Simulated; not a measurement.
# Ru4Tm2, PBEsol: a self-consistent calculation at fixed positions

Program: an electronic-structure code (development build), plane waves with its own PAW datasets. The cell is a known structure type with other elements put in, at an estimated volume. It was generated, and needn't be a real material.

## Input

Lengths are in Å, energies in eV and positions fractional. Keys for the starting density, mixing and convergence are left out.

```yaml
crystal:
  lattice:
    - [0.0, 3.771595, 3.771595]
    - [3.771595, 0.0, 3.771595]
    - [3.771595, 3.771595, 0.0]
  atoms:
    - { symbol: Ru, position: [0.625, 0.625, 0.625] }
    - { symbol: Ru, position: [0.125, 0.625, 0.625] }
    - { symbol: Ru, position: [0.625, 0.625, 0.125] }
    - { symbol: Ru, position: [0.625, 0.125, 0.625] }
    - { symbol: Tm, position: [0.0, 0.0, 0.0] }
    - { symbol: Tm, position: [0.25, 0.25, 0.25] }
kpoints:
  mp_grid: { grid: [4, 4, 4], shift: [0.0, 0.0, 0.0] }
magnetization:
  spin_polarized: false
scf:
  occupations: { method: cold, width: 0.0693 }
  lower_state_search: "off"
hamiltonian:
  pseudopotentials: { kind: paw }
  xc: pbesol
basis:
  ecutwfc: 420
```

## Result

- Free energy: -48856.8779 eV per cell, -8142.8130 eV per atom (its zero depends on the PAW datasets)
- Energy extrapolated to zero smearing: -48856.8899 eV per cell
- Valence electrons: 110
- k-points at the start of the run: 8
- Spin: not polarised

Electrons near each atom are the smooth valence density's integral over a sphere (radii in Å: Ru 1.40, Tm 1.40). The spheres may overlap, only waves up to 11 Å⁻¹ are summed, and the values aren't ionic charges.

| Atom | Electrons |
|---|---|
| Ru 1 | 15.27 |
| Ru 2 | 15.27 |
| Ru 3 | 15.27 |
| Ru 4 | 15.27 |
| Tm 5 | 20.97 |
| Tm 6 | 20.97 |

Long-wave Fourier components of the smooth valence density, as the integral over the cell of the density times exp(-iG·r), in electrons:

| h k l | d, Å | Re | Im |
|---|---|---|---|
| 0 0 1 | 4.355 | 1.19 | -1.19 |
| 0 1 0 | 4.355 | 1.19 | -1.19 |
| 1 0 0 | 4.355 | 1.19 | -1.19 |
| 1 1 1 | 4.355 | 1.19 | 1.19 |
| 1 1 2 | 2.667 | 29.1 | 0.00 |
| 1 2 1 | 2.667 | 29.1 | 0.00 |
| 1 -1 0 | 2.667 | 29.1 | 0.00 |
| 2 1 1 | 2.667 | 29.1 | 0.00 |
| 0 1 -1 | 2.667 | 29.1 | 0.00 |
| 1 0 -1 | 2.667 | 29.1 | 0.00 |
| 1 2 2 | 2.274 | 22.9 | -22.9 |
| 1 -1 1 | 2.274 | 22.9 | -22.9 |
| 1 -1 -1 | 2.274 | 22.9 | 22.9 |
| 2 1 2 | 2.274 | 22.9 | -22.9 |

This state isn't known to be the ground state. Spin polarisation was switched off, and a magnetic state may lie much lower.
